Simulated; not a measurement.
# Pr2O6Al2, r2SCAN: a self-consistent calculation at fixed positions

Program: an electronic-structure code (development build), plane waves with its own PAW datasets. The cell is disordered. It was generated, and needn't be a real material.

## Input

Lengths are in Å, energies in eV and positions fractional. Keys for the starting density, mixing and convergence are left out.

```yaml
crystal:
  lattice:
    - [4.452428, 0.118693, -0.201225]
    - [0.013453, 4.974572, -0.502421]
    - [0.42968, 0.249108, 5.209054]
  atoms:
    - { symbol: Pr, position: [0.756856, 0.300293, 0.305285] }
    - { symbol: Pr, position: [0.470525, 0.788317, 0.914423] }
    - { symbol: O, position: [0.905082, 0.756508, 0.209193] }
    - { symbol: O, position: [0.527773, 0.295084, 0.740753] }
    - { symbol: O, position: [0.266425, 0.093479, 0.268258] }
    - { symbol: O, position: [0.25383, 0.480567, 0.217119] }
    - { symbol: O, position: [0.323222, 0.557929, 0.513417] }
    - { symbol: O, position: [0.950706, 0.016518, 0.895434] }
    - { symbol: Al, position: [0.089382, 0.345018, 0.748138] }
    - { symbol: Al, position: [0.050736, 0.881723, 0.541861] }
kpoints:
  mp_grid: { grid: [4, 4, 4], shift: [0.0, 0.5, 0.0] }
magnetization:
  spin_polarized: false
scf:
  occupations: { method: cold, width: 0.1313 }
  lower_state_search: standard
hamiltonian:
  pseudopotentials: { kind: paw }
  xc: r2scan
basis:
  ecutwfc: 500
```

## Result

- Free energy: -18386.5422 eV per cell, -1838.6542 eV per atom (its zero depends on the PAW datasets)
- Energy extrapolated to zero smearing: -18386.5291 eV per cell
- Valence electrons: 68
- k-points at the start of the run: 32
- Spin: not polarised

Electrons near each atom are the smooth valence density's integral over a sphere (radii in Å: Pr 1.40, O 0.95, Al 1.40). The spheres may overlap, only waves up to 11 Å⁻¹ are summed, and the values aren't ionic charges.

| Atom | Electrons |
|---|---|
| Pr 1 | 10.51 |
| Pr 2 | 10.45 |
| O 3 | 5.65 |
| O 4 | 5.68 |
| O 5 | 5.67 |
| O 6 | 5.62 |
| O 7 | 5.76 |
| O 8 | 5.73 |
| Al 9 | 2.78 |
| Al 10 | 2.88 |

Long-wave Fourier components of the smooth valence density, as the integral over the cell of the density times exp(-iG·r), in electrons:

| h k l | d, Å | Re | Im |
|---|---|---|---|
| 0 0 1 | 5.221 | 3.74 | -8.75 |
| 0 1 0 | 4.990 | -2.14 | -2.20 |
| 1 0 0 | 4.452 | -4.29 | -3.88 |
| 0 1 -1 | 3.708 | 11.6 | 3.23 |
| 0 1 1 | 3.514 | 5.98 | 11.1 |
| 1 0 1 | 3.457 | -0.25 | -5.77 |
| 1 1 0 | 3.383 | 9.96 | 4.73 |
| 1 0 -1 | 3.323 | 1.90 | 10.5 |
| 1 -1 0 | 3.265 | 2.67 | 2.42 |
| 1 -1 1 | 2.852 | -1.25 | 4.00 |
| 1 1 -1 | 2.847 | -3.04 | -9.32 |
| 1 1 1 | 2.831 | -1.76 | 1.32 |
| 1 -1 -1 | 2.691 | 6.68 | 1.09 |
| 0 0 2 | 2.611 | -11.7 | 6.75 |

This state isn't known to be the ground state. Spin polarisation was switched off, and a magnetic state may lie much lower.
